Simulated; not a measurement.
# Sr2Cu3Se2O2, PBE +U: a self-consistent calculation at fixed positions

Program: an electronic-structure code (development build), plane waves with its own PAW datasets. The cell is a known structure type with other elements put in, then strained and with its atoms displaced. It was generated, and needn't be a real material.

## Input

Lengths are in Å, energies in eV and positions fractional. Keys for the starting density, mixing and convergence are left out.

```yaml
crystal:
  lattice:
    - [-0.003545, 4.058605, 0.002835]
    - [4.055529, -0.003545, -0.001988]
    - [2.030611, 2.020943, -9.416146]
  atoms:
    - { symbol: Sr, position: [0.616139, 0.603413, 0.812839] }
    - { symbol: Sr, position: [0.398321, 0.401263, 0.171636] }
    - { symbol: Cu, position: [0.97942, 0.027746, 0.000949] }
    - { symbol: Se, position: [0.170213, 0.146707, 0.671226] }
    - { symbol: Se, position: [0.816455, 0.826352, 0.352049] }
    - { symbol: Cu, position: [0.240678, 0.748794, 0.48452] }
    - { symbol: Cu, position: [0.755714, 0.241381, 0.522577] }
    - { symbol: O, position: [0.015438, 0.525105, 0.991727] }
    - { symbol: O, position: [0.525562, 0.010577, 0.009637] }
kpoints:
  mp_grid: { grid: [5, 5, 2], shift: [0.0, 0.0, 0.5] }
magnetization:
  spin_polarized: true
scf:
  occupations: { method: fermi_dirac }
hamiltonian:
  pseudopotentials: { kind: paw }
  xc: pbe
  hubbard:
    projectors: all-electron-ortho-atomic
    sites: [{ species: Cu, l: d, u_eff: 1.62 }]
basis:
  ecutwfc: 420
```

## Result

- Free energy: -39042.5994 eV per cell, -4338.0666 eV per atom (its zero depends on the PAW datasets)
- Energy extrapolated to zero smearing: -39042.5656 eV per cell
- Valence electrons: 121
- k-points at the start of the run: 25
- Spin: collinear, with every site's spin moment under 0.01 μB

Electrons near each atom are the smooth valence density's integral over a sphere (radii in Å: Sr 1.40, Cu 1.40, Se 1.40, O 0.95). The spheres may overlap, only waves up to 11 Å⁻¹ are summed, and the values aren't ionic charges.

| Atom | Electrons |
|---|---|
| Sr 1 | 8.09 |
| Sr 2 | 8.08 |
| Cu 3 | 18.93 |
| Se 4 | 15.16 |
| Se 5 | 15.16 |
| Cu 6 | 18.54 |
| Cu 7 | 18.52 |
| O 8 | 5.61 |
| O 9 | 5.65 |

Long-wave Fourier components of the smooth valence density, as its integral over the cell times exp(-iG·r), in electrons:

| h k l | d, Å | Re | Im |
|---|---|---|---|
| 0 0 1 | 9.417 | -15.1 | 2.24 |
| 0 0 2 | 4.708 | 40.4 | -0.95 |
| 1 0 0 | 3.969 | 19.3 | 3.30 |
| 1 0 1 | 3.966 | 12.7 | 2.51 |
| 0 1 1 | 3.965 | 18.8 | -3.20 |
| 0 1 0 | 3.964 | 20.3 | -0.99 |
| 1 0 -1 | 3.410 | -3.46 | -1.05 |
| 0 1 2 | 3.408 | -14.5 | -1.94 |
| 1 0 2 | 3.406 | 0.57 | 5.36 |
| 0 1 -1 | 3.405 | -10.5 | -5.62 |
| 0 0 3 | 3.139 | 8.46 | -4.79 |
| 1 -1 0 | 2.871 | 6.11 | 3.80 |
| 1 1 1 | 2.866 | 7.14 | 1.88 |
| 1 0 -2 | 2.763 | 29.0 | 2.21 |

This state isn't known to be the ground state.
